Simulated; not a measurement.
# I2O8Rb2, r2SCAN: a self-consistent calculation at fixed positions

Program: an electronic-structure code (development build), plane waves with its own PAW datasets. The cell is a known structure type with other elements put in, at an estimated volume, with no exact symmetry. It was generated, and needn't be a real material.

## Input

Lengths are in Å, energies in eV and positions fractional. Keys for the starting density, mixing and convergence are left out.

```yaml
crystal:
  lattice:
    - [0.07813538, 6.0503469, -0.01432639]
    - [5.74657485, 0.07813538, -0.12283887]
    - [3.04766757, 3.08002199, -6.73286543]
  atoms:
    - { symbol: I, position: [0.882047, 0.615767, 0.751034] }
    - { symbol: I, position: [0.135156, 0.377243, 0.251212] }
    - { symbol: O, position: [0.253221, 0.189326, 0.401092] }
    - { symbol: O, position: [0.675154, 0.325175, 0.899] }
    - { symbol: O, position: [0.837221, 0.428376, 0.395985] }
    - { symbol: O, position: [0.930129, 0.768454, 0.905333] }
    - { symbol: O, position: [0.735056, 0.82554, 0.594732] }
    - { symbol: O, position: [0.311198, 0.666893, 0.095759] }
    - { symbol: O, position: [0.170945, 0.583242, 0.59674] }
    - { symbol: O, position: [0.08426, 0.237887, 0.095867] }
    - { symbol: Rb, position: [0.374309, 0.111967, 0.756787] }
    - { symbol: Rb, position: [0.632142, 0.886556, 0.251619] }
kpoints:
  mp_grid: { grid: [4, 4, 3], shift: [0.5, 0.5, 0.5] }
magnetization:
  spin_polarized: false
scf:
  occupations: { method: fermi_dirac, width: 0.0751 }
  lower_state_search: "off"
hamiltonian:
  pseudopotentials: { kind: paw }
  xc: r2scan
basis:
  ecutwfc: 500
```

## Result

- Free energy: -26147.7473 eV per cell, -2178.9789 eV per atom (its zero depends on the PAW datasets)
- Energy extrapolated to zero smearing: -26147.7473 eV per cell
- Valence electrons: 100
- k-points at the start of the run: 24
- Spin: not polarised

Electrons near each atom are the smooth valence density's integral over a sphere (radii in Å: I 1.40, O 0.95, Rb 1.40). The spheres may overlap, only waves up to 11 Å⁻¹ are summed, and the values aren't ionic charges.

| Atom | Electrons |
|---|---|
| I 1 | 16.43 |
| I 2 | 17.25 |
| O 3 | 5.92 |
| O 4 | 5.74 |
| O 5 | 5.70 |
| O 6 | 5.61 |
| O 7 | 5.66 |
| O 8 | 5.86 |
| O 9 | 5.74 |
| O 10 | 5.67 |
| Rb 11 | 7.47 |
| Rb 12 | 7.46 |

Long-wave Fourier components of the smooth valence density, as the integral over the cell of the density times exp(-iG·r), in electrons:

| h k l | d, Å | Re | Im |
|---|---|---|---|
| 0 0 1 | 6.660 | 0.39 | -0.23 |
| 1 0 1 | 5.516 | -18.9 | -0.51 |
| 1 0 0 | 5.499 | 20.0 | -1.61 |
| 0 1 1 | 5.354 | -18.3 | 0.00 |
| 0 1 0 | 5.194 | -19.0 | -0.38 |
| 1 1 1 | 4.220 | 2.22 | 1.54 |
| 1 -1 0 | 4.110 | -1.44 | 0.49 |
| 1 1 2 | 3.620 | 35.8 | -0.79 |
| 1 0 2 | 3.586 | -16.7 | 0.26 |
| 0 1 2 | 3.585 | 18.1 | 0.91 |
| 1 0 -1 | 3.572 | 16.9 | -0.55 |
| 1 -1 -1 | 3.541 | -36.1 | 1.08 |
| 1 1 0 | 3.512 | -35.1 | 1.82 |
| 1 -1 1 | 3.456 | 33.9 | -3.27 |

This state isn't known to be the ground state.
